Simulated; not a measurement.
# As2Si4, a composed functional: a self-consistent calculation at fixed positions

Program: an electronic-structure code (development build), plane waves with its own PAW datasets. The cell is a known structure type with other elements put in, then strained and with its atoms displaced. It was generated, and needn't be a real material.

## Input

Lengths are in Å, energies in eV and positions fractional. Keys for the starting density, mixing and convergence are left out.

```yaml
crystal:
  lattice:
    - [-0.004582, 4.102059, 0.068241]
    - [4.166764, -0.004582, 0.057269]
    - [1.990278, 1.940526, -6.333924]
  atoms:
    - { symbol: As, position: [0.036844, 0.996253, 0.974123] }
    - { symbol: As, position: [0.776946, 0.239395, 0.512478] }
    - { symbol: Si, position: [0.400737, 0.421225, 0.198957] }
    - { symbol: Si, position: [0.158861, 0.6475, 0.664866] }
    - { symbol: Si, position: [0.339481, 0.845447, 0.340737] }
    - { symbol: Si, position: [0.59417, 0.577122, 0.811511] }
kpoints:
  mp_grid: { grid: [5, 5, 3], shift: [0.0, 0.0, 0.0] }
magnetization:
  spin_polarized: false
scf:
  occupations: { method: gaussian, width: 0.0747 }
  lower_state_search: "off"
hamiltonian:
  pseudopotentials: { kind: paw }
  xc: { exchange: r2scan, correlation: pbe }
basis:
  ecutwfc: 500
```

## Result

- Free energy: -12279.4186 eV per cell, -2046.5698 eV per atom (its zero depends on the PAW datasets)
- Energy extrapolated to zero smearing: -12279.4127 eV per cell
- Valence electrons: 46
- k-points at the start of the run: 38
- Spin: not polarised

Electrons near each atom are the smooth valence density's integral over a sphere (radii in Å: As 1.40, Si 1.40). The spheres may overlap, only waves up to 11 Å⁻¹ are summed, and the values aren't ionic charges.

| Atom | Electrons |
|---|---|
| As 1 | 13.80 |
| As 2 | 13.88 |
| Si 3 | 3.42 |
| Si 4 | 3.80 |
| Si 5 | 3.71 |
| Si 6 | 3.48 |

Long-wave Fourier components of the smooth valence density, as its integral over the cell times exp(-iG·r), in electrons:

| h k l | d, Å | Re | Im |
|---|---|---|---|
| 0 0 1 | 6.392 | -1.20 | 3.24 |
| 0 1 0 | 3.994 | 9.04 | -8.24 |
| 1 0 0 | 3.943 | 10.2 | 5.54 |
| 0 1 1 | 3.928 | 8.81 | 10.4 |
| 1 0 1 | 3.867 | 5.77 | -8.60 |
| 0 0 2 | 3.196 | 17.2 | 1.85 |
| 0 1 -1 | 3.021 | 8.88 | 8.73 |
| 1 0 -1 | 3.006 | 8.92 | -13.9 |
| 0 1 2 | 2.938 | 9.22 | -6.26 |
| 1 -1 0 | 2.926 | -0.15 | -0.13 |
| 1 1 1 | 2.918 | 0.08 | 1.28 |
| 1 0 2 | 2.906 | 13.5 | 10.0 |
| 1 1 0 | 2.699 | 19.6 | -2.84 |
| 1 -1 -1 | 2.665 | 18.7 | -5.17 |

This state isn't known to be the ground state.
